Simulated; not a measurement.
# Nb3O3Ca, BLYP: a self-consistent calculation at fixed positions

Program: an electronic-structure code (development build), plane waves with its own PAW datasets. The cell is a crystal's, with a point defect. It was generated, and needn't be a real material.

## Input

Lengths are in Å, energies in eV and positions fractional. Keys for the starting density, mixing and convergence are left out.

```yaml
crystal:
  lattice:
    - [4.797661, 0.000664, -0.011383]
    - [0.000664, 4.734556, 0.035955]
    - [-0.011383, 0.035955, 4.765163]
  atoms:
    - { symbol: Nb, position: [0.021841, 0.496708, 0.539296] }
    - { symbol: Nb, position: [0.506322, 0.061349, 0.547568] }
    - { symbol: Nb, position: [0.54224, 0.535776, 0.992836] }
    - { symbol: O, position: [0.481682, 0.075435, 0.976151] }
    - { symbol: O, position: [0.037933, 0.476313, 0.946521] }
    - { symbol: O, position: [0.987808, 0.000959, 0.479383] }
    - { symbol: Ca, position: [0.982519, 0.057457, 0.964257] }
kpoints:
  mp_grid: { grid: [4, 4, 4], shift: [0.0, 0.0, 0.0] }
magnetization:
  spin_polarized: false
scf:
  occupations: { method: fermi_dirac }
  lower_state_search: "off"
hamiltonian:
  pseudopotentials: { kind: paw }
  xc: blyp
basis:
  ecutwfc: 420
```

## Result

- Free energy: -17228.0465 eV per cell, -2461.1495 eV per atom (its zero depends on the PAW datasets)
- Energy extrapolated to zero smearing: -17227.9396 eV per cell
- Valence electrons: 67
- k-points at the start of the run: 36
- Spin: not polarised

Electrons near each atom are the smooth valence density's integral over a sphere (radii in Å: Nb 1.40, O 0.95, Ca 1.40). The spheres may overlap, only waves up to 11 Å⁻¹ are summed, and the values aren't ionic charges.

| Atom | Electrons |
|---|---|
| Nb 1 | 11.34 |
| Nb 2 | 11.22 |
| Nb 3 | 11.14 |
| O 4 | 5.70 |
| O 5 | 5.77 |
| O 6 | 5.62 |
| Ca 7 | 8.99 |

Long-wave Fourier components of the smooth valence density, as its integral over the cell times exp(-iG·r), in electrons:

| h k l | d, Å | Re | Im |
|---|---|---|---|
| 1 0 0 | 4.798 | 3.14 | 1.05 |
| 0 0 1 | 4.765 | 3.29 | 9.36 |
| 0 1 0 | 4.734 | 1.57 | -7.69 |
| 1 0 -1 | 3.389 | -6.58 | 0.61 |
| 0 1 1 | 3.384 | -3.99 | -0.79 |
| 1 0 1 | 3.373 | -5.72 | 2.20 |
| 1 1 0 | 3.370 | -5.93 | 1.22 |
| 1 -1 0 | 3.369 | -4.81 | 0.69 |
| 0 1 -1 | 3.333 | -7.63 | 0.00 |
| 1 -1 -1 | 2.769 | 11.1 | 6.26 |
| 1 1 1 | 2.761 | 8.77 | -10.1 |
| 1 1 -1 | 2.742 | 10.2 | -1.37 |
| 1 -1 1 | 2.733 | 10.2 | -2.30 |
| 2 0 0 | 2.399 | 29.4 | -3.65 |

This state isn't known to be the ground state.
